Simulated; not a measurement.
# S4N4C4Ca2, r2SCAN: a self-consistent calculation at fixed positions

Program: an electronic-structure code (development build), plane waves with its own PAW datasets. The cell is strained, with displaced atoms. It was generated, and needn't be a real material.

## Input

Lengths are in Å, energies in eV and positions fractional. Keys for the starting density, mixing and convergence are left out.

```yaml
crystal:
  lattice:
    - [4.919427, 3.325386, 0.007282]
    - [4.847329, -3.217452, 0.002193]
    - [0.106649, -0.004971, -7.925088]
  atoms:
    - { symbol: S, position: [0.74126, 0.853727, 0.325375] }
    - { symbol: S, position: [0.149634, 0.26155, 0.177622] }
    - { symbol: S, position: [0.262623, 0.146491, 0.666762] }
    - { symbol: S, position: [0.852219, 0.742367, 0.823265] }
    - { symbol: "N", position: [0.766534, 0.351452, 0.551807] }
    - { symbol: "N", position: [0.664351, 0.2336, 0.948067] }
    - { symbol: "N", position: [0.232705, 0.659317, 0.447772] }
    - { symbol: "N", position: [0.342818, 0.765422, 0.051646] }
    - { symbol: C, position: [0.9688, 0.258879, 0.608096] }
    - { symbol: C, position: [0.745072, 0.022801, 0.894803] }
    - { symbol: C, position: [0.020233, 0.75367, 0.39592] }
    - { symbol: C, position: [0.250233, 0.981768, 0.103536] }
    - { symbol: Ca, position: [0.592459, 0.414665, 0.254487] }
    - { symbol: Ca, position: [0.411313, 0.599472, 0.749223] }
kpoints:
  mp_grid: { grid: [4, 4, 3], shift: [0.5, 0.5, 0.0] }
magnetization:
  spin_polarized: false
scf:
  occupations: { method: gaussian, width: 0.0199 }
  lower_state_search: "off"
hamiltonian:
  pseudopotentials: { kind: paw }
  xc: r2scan
basis:
  ecutwfc: 500
```

## Result

- Free energy: -9819.1515 eV per cell, -701.3680 eV per atom (its zero depends on the PAW datasets)
- Energy extrapolated to zero smearing: -9819.1515 eV per cell
- Valence electrons: 80
- k-points at the start of the run: 24
- Spin: not polarised

Electrons near each atom are the smooth valence density's integral over a sphere (radii in Å: S 1.32, N 1.02, C 1.06, Ca 1.40). The spheres may overlap, only waves up to 11 Å⁻¹ are summed, and the values aren't ionic charges.

| Atom | Electrons |
|---|---|
| S 1 | 5.66 |
| S 2 | 5.68 |
| S 3 | 5.58 |
| S 4 | 5.70 |
| N 5 | 5.29 |
| N 6 | 5.26 |
| N 7 | 5.20 |
| N 8 | 5.21 |
| C 9 | 4.65 |
| C 10 | 4.71 |
| C 11 | 4.58 |
| C 12 | 4.61 |
| Ca 13 | 8.29 |
| Ca 14 | 8.29 |

Long-wave Fourier components of the smooth valence density, as the integral over the cell of the density times exp(-iG·r), in electrons:

| h k l | d, Å | Re | Im |
|---|---|---|---|
| 0 0 1 | 7.925 | -0.59 | -0.03 |
| 1 0 0 | 5.491 | -5.85 | 0.43 |
| 0 1 0 | 5.380 | -5.87 | 0.69 |
| 1 1 0 | 4.882 | 15.5 | -0.97 |
| 1 0 1 | 4.526 | -7.33 | -0.10 |
| 1 0 -1 | 4.501 | -6.97 | 0.16 |
| 0 1 1 | 4.468 | 7.18 | 0.18 |
| 0 1 -1 | 4.434 | 8.08 | -0.21 |
| 1 1 1 | 4.180 | 0.37 | 0.20 |
| 1 1 -1 | 4.134 | -0.15 | 0.08 |
| 0 0 2 | 3.963 | -6.17 | 0.18 |
| 1 -1 0 | 3.271 | -0.26 | -0.03 |
| 1 0 2 | 3.222 | -5.38 | -0.39 |
| 1 0 -2 | 3.204 | 18.3 | -0.15 |

This state isn't known to be the ground state.
